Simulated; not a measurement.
# IAgNi4Ga2, r2SCAN: a self-consistent calculation at fixed positions

Program: an electronic-structure code (development build), plane waves with its own PAW datasets. The cell is a stack of two films. It was generated, and needn't be a real material.

## Input

Lengths are in Å, energies in eV and positions fractional. Keys for the starting density, mixing and convergence are left out.

```yaml
crystal:
  lattice:
    - [4.731995, 0.154351, 0.189844]
    - [-1.678003, 4.125802, -0.03653]
    - [0.324339, 0.068032, 8.03113]
  atoms:
    - { symbol: I, position: [0.721086, 0.878976, 0.089327] }
    - { symbol: Ag, position: [0.069442, 0.572753, 0.286614] }
    - { symbol: Ni, position: [0.23349, 0.59381, 0.680103] }
    - { symbol: Ni, position: [0.611433, 0.970289, 0.655106] }
    - { symbol: Ni, position: [0.396474, 0.271553, 0.495319] }
    - { symbol: Ni, position: [0.975483, 0.887771, 0.48641] }
    - { symbol: Ga, position: [0.159701, 0.103905, 0.864436] }
    - { symbol: Ga, position: [0.663224, 0.512494, 0.812415] }
kpoints:
  mp_grid: { grid: [4, 4, 3], shift: [0.5, 0.5, 0.5] }
magnetization:
  spin_polarized: false
scf:
  occupations: { method: fermi_dirac }
  lower_state_search: "off"
hamiltonian:
  pseudopotentials: { kind: paw }
  xc: r2scan
basis:
  ecutwfc: 500
```

## Result

- Free energy: -46087.7277 eV per cell, -5760.9660 eV per atom (its zero depends on the PAW datasets)
- Energy extrapolated to zero smearing: -46087.5540 eV per cell
- Valence electrons: 134
- k-points at the start of the run: 24
- Spin: not polarised

Electrons near each atom are the smooth valence density's integral over a sphere (radii in Å: I 1.40, Ag 1.40, Ni 1.38, Ga 1.40). The spheres may overlap, only waves up to 11 Å⁻¹ are summed, and the values aren't ionic charges.

| Atom | Electrons |
|---|---|
| I 1 | 15.13 |
| Ag 2 | 18.03 |
| Ni 3 | 17.93 |
| Ni 4 | 17.98 |
| Ni 5 | 17.51 |
| Ni 6 | 17.77 |
| Ga 7 | 11.96 |
| Ga 8 | 12.09 |

Long-wave Fourier components of the smooth valence density, as its integral over the cell times exp(-iG·r), in electrons:

| h k l | d, Å | Re | Im |
|---|---|---|---|
| 0 0 1 | 8.011 | -29.6 | 22.7 |
| 1 0 0 | 4.431 | 4.55 | -6.26 |
| 0 1 0 | 4.178 | 5.41 | 16.0 |
| 1 0 1 | 4.016 | 3.85 | -4.70 |
| 0 0 2 | 4.006 | -1.91 | -9.29 |
| 1 -1 0 | 3.758 | 11.7 | 2.71 |
| 1 0 -1 | 3.752 | -4.54 | 38.1 |
| 0 1 1 | 3.725 | 4.41 | 6.49 |
| 0 1 -1 | 3.685 | -5.63 | -2.96 |
| 1 -1 1 | 3.478 | -2.68 | 14.6 |
| 1 -1 -1 | 3.331 | 8.75 | 4.43 |
| 1 0 2 | 3.097 | 8.57 | 22.8 |
| 0 1 2 | 2.911 | 44.8 | -24.9 |
| 0 1 -2 | 2.873 | 12.9 | 0.53 |

This state isn't known to be the ground state.
